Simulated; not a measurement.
# Mn2O6La2, PBE: a self-consistent calculation at fixed positions

Program: an electronic-structure code (development build), plane waves with its own PAW datasets. The cell is a known structure type with other elements put in, at an estimated volume. It was generated, and needn't be a real material.

## Input

Lengths are in Å, energies in eV and positions fractional. Keys for the starting density, mixing and convergence are left out.

```yaml
crystal:
  lattice:
    - [2.775377, 1.602363, 4.467788]
    - [-2.775377, 1.602363, 4.467788]
    - [0.0, -3.204735, 4.467788]
  atoms:
    - { symbol: Mn, position: [0.0, 0.0, 0.0], spin: 4.5 }
    - { symbol: Mn, position: [0.5, 0.5, 0.5], spin: 4.5 }
    - { symbol: O, position: [0.7435, 0.7565, 0.25] }
    - { symbol: O, position: [0.25, 0.7435, 0.7565] }
    - { symbol: O, position: [0.7565, 0.25, 0.7435] }
    - { symbol: O, position: [0.2565, 0.2435, 0.75] }
    - { symbol: O, position: [0.75, 0.2565, 0.2435] }
    - { symbol: O, position: [0.2435, 0.75, 0.2565] }
    - { symbol: La, position: [0.25, 0.25, 0.25] }
    - { symbol: La, position: [0.75, 0.75, 0.75] }
kpoints:
  mp_grid: { grid: [4, 4, 4], shift: [0.5, 0.5, 0.5] }
magnetization:
  spin_polarized: true
scf:
  occupations: { method: fermi_dirac }
hamiltonian:
  pseudopotentials: { kind: paw }
  xc: pbe
basis:
  ecutwfc: 420
```

## Result

- Free energy: -23713.4230 eV per cell, -2371.3423 eV per atom (its zero depends on the PAW datasets)
- Energy extrapolated to zero smearing: -23713.3836 eV per cell
- Valence electrons: 88
- k-points at the start of the run: 10
- Spin: collinear
- Total spin moment of the cell: about 7.2 μB

Electrons near each atom are the smooth valence density's integral over a sphere (radii in Å: Mn 1.40, O 0.95, La 1.40). The spheres may overlap, only waves up to 11 Å⁻¹ are summed, and the values aren't ionic charges. The spin moments are the program's own, from other spheres that don't overlap.

| Atom | Electrons | Spin moment, μB |
|---|---|---|
| Mn 1 | 15.48 | 2.93 |
| Mn 2 | 15.48 | 2.93 |
| O 3 | 5.71 | 0.06 |
| O 4 | 5.71 | 0.06 |
| O 5 | 5.71 | 0.06 |
| O 6 | 5.71 | 0.06 |
| O 7 | 5.71 | 0.06 |
| O 8 | 5.71 | 0.06 |
| La 9 | 8.10 | 0.01 |
| La 10 | 8.10 | 0.01 |

Long-wave Fourier components of the smooth valence density, as its integral over the cell times exp(-iG·r), in electrons:

| h k l | d, Å | Re | Im |
|---|---|---|---|
| 0 1 1 | 3.906 | 22.2 | 0.00 |
| 1 0 1 | 3.906 | 22.2 | 0.00 |
| 1 1 0 | 3.906 | 22.2 | 0.00 |
| 1 -1 0 | 2.775 | 18.0 | 0.00 |
| 0 1 -1 | 2.775 | 18.0 | 0.00 |
| 1 0 -1 | 2.775 | 18.0 | 0.00 |
| 1 2 1 | 2.749 | 17.8 | 0.00 |
| 2 1 1 | 2.749 | 17.8 | 0.00 |
| 1 1 2 | 2.749 | 17.8 | 0.00 |
| 0 2 1 | 2.357 | 1.22 | 0.00 |
| 2 0 1 | 2.357 | -1.22 | 0.00 |
| 0 1 2 | 2.357 | -1.22 | 0.00 |
| 1 0 2 | 2.357 | 1.22 | 0.00 |
| 1 2 0 | 2.357 | -1.22 | 0.00 |

This state isn't known to be the ground state.
